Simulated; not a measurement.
# Rb2Nb2O6, r2SCAN: a self-consistent calculation at fixed positions

Program: an electronic-structure code (development build), plane waves with its own PAW datasets. The cell is a slab in vacuum. It was generated, and needn't be a real material.

## Input

Lengths are in Å, energies in eV and positions fractional. Keys for the starting density, mixing and convergence are left out.

```yaml
crystal:
  lattice:
    - [4.121134, 0.0, 0.0]
    - [0.043942, 4.028047, 0.0]
    - [0.0, 0.0, 23.17871303]
  atoms:
    - { symbol: Rb, position: [0.972661, 0.979369, 0.36671579] }
    - { symbol: Rb, position: [0.023129, 0.999997, 0.54870692] }
    - { symbol: Nb, position: [0.52478, 0.518409, 0.45877911] }
    - { symbol: Nb, position: [0.518444, 0.475339, 0.63328421] }
    - { symbol: O, position: [0.458683, 0.039688, 0.44182325] }
    - { symbol: O, position: [0.497013, 0.990601, 0.61703489] }
    - { symbol: O, position: [0.479572, 0.472791, 0.3682202] }
    - { symbol: O, position: [0.493045, 0.478926, 0.53887753] }
    - { symbol: O, position: [0.978267, 0.465266, 0.4478476] }
    - { symbol: O, position: [0.959151, 0.539776, 0.63037261] }
kpoints:
  mp_grid: { grid: [5, 5, 1], shift: [0.0, 0.5, 0.0] }
magnetization:
  spin_polarized: false
scf:
  occupations: { method: gaussian, width: 0.0323 }
  lower_state_search: "off"
hamiltonian:
  pseudopotentials: { kind: paw }
  xc: r2scan
efield:
  axis: 3
  dipole_correction: true
basis:
  ecutwfc: 500
```

## Result

- Free energy: -19099.4844 eV per cell, -1909.9484 eV per atom (its zero depends on the PAW datasets)
- Energy extrapolated to zero smearing: -19099.4808 eV per cell
- Valence electrons: 80
- k-points at the start of the run: 13
- Spin: not polarised

Electrons near each atom are the smooth valence density's integral over a sphere (radii in Å: Rb 1.40, Nb 1.40, O 0.95). The spheres may overlap, only waves up to 11 Å⁻¹ are summed, and the values aren't ionic charges.

| Atom | Electrons |
|---|---|
| Rb 1 | 7.54 |
| Rb 2 | 7.60 |
| Nb 3 | 11.86 |
| Nb 4 | 11.55 |
| O 5 | 5.71 |
| O 6 | 5.72 |
| O 7 | 5.50 |
| O 8 | 5.77 |
| O 9 | 5.73 |
| O 10 | 5.73 |

Long-wave Fourier components of the smooth valence density, as its integral over the cell times exp(-iG·r), in electrons:

| h k l | d, Å | Re | Im |
|---|---|---|---|
| 0 0 1 | 23.179 | -65.0 | 3.62 |
| 0 0 2 | 11.589 | 29.5 | -3.58 |
| 0 0 3 | 7.726 | 5.04 | -1.04 |
| 0 0 4 | 5.795 | -21.0 | 7.97 |
| 0 0 5 | 4.636 | 15.8 | -13.4 |
| 1 0 0 | 4.121 | -16.1 | 2.22 |
| 1 0 1 | 4.057 | 12.4 | -5.03 |
| 1 0 -1 | 4.057 | 14.4 | 2.15 |
| 0 1 0 | 4.028 | -15.7 | -2.02 |
| 0 1 1 | 3.969 | 11.9 | -2.27 |
| 0 1 -1 | 3.969 | 13.4 | 6.08 |
| 1 0 2 | 3.883 | -5.84 | 3.27 |
| 1 0 -2 | 3.883 | -8.12 | -3.93 |
| 0 0 6 | 3.863 | -0.61 | 14.4 |

This state isn't known to be the ground state.
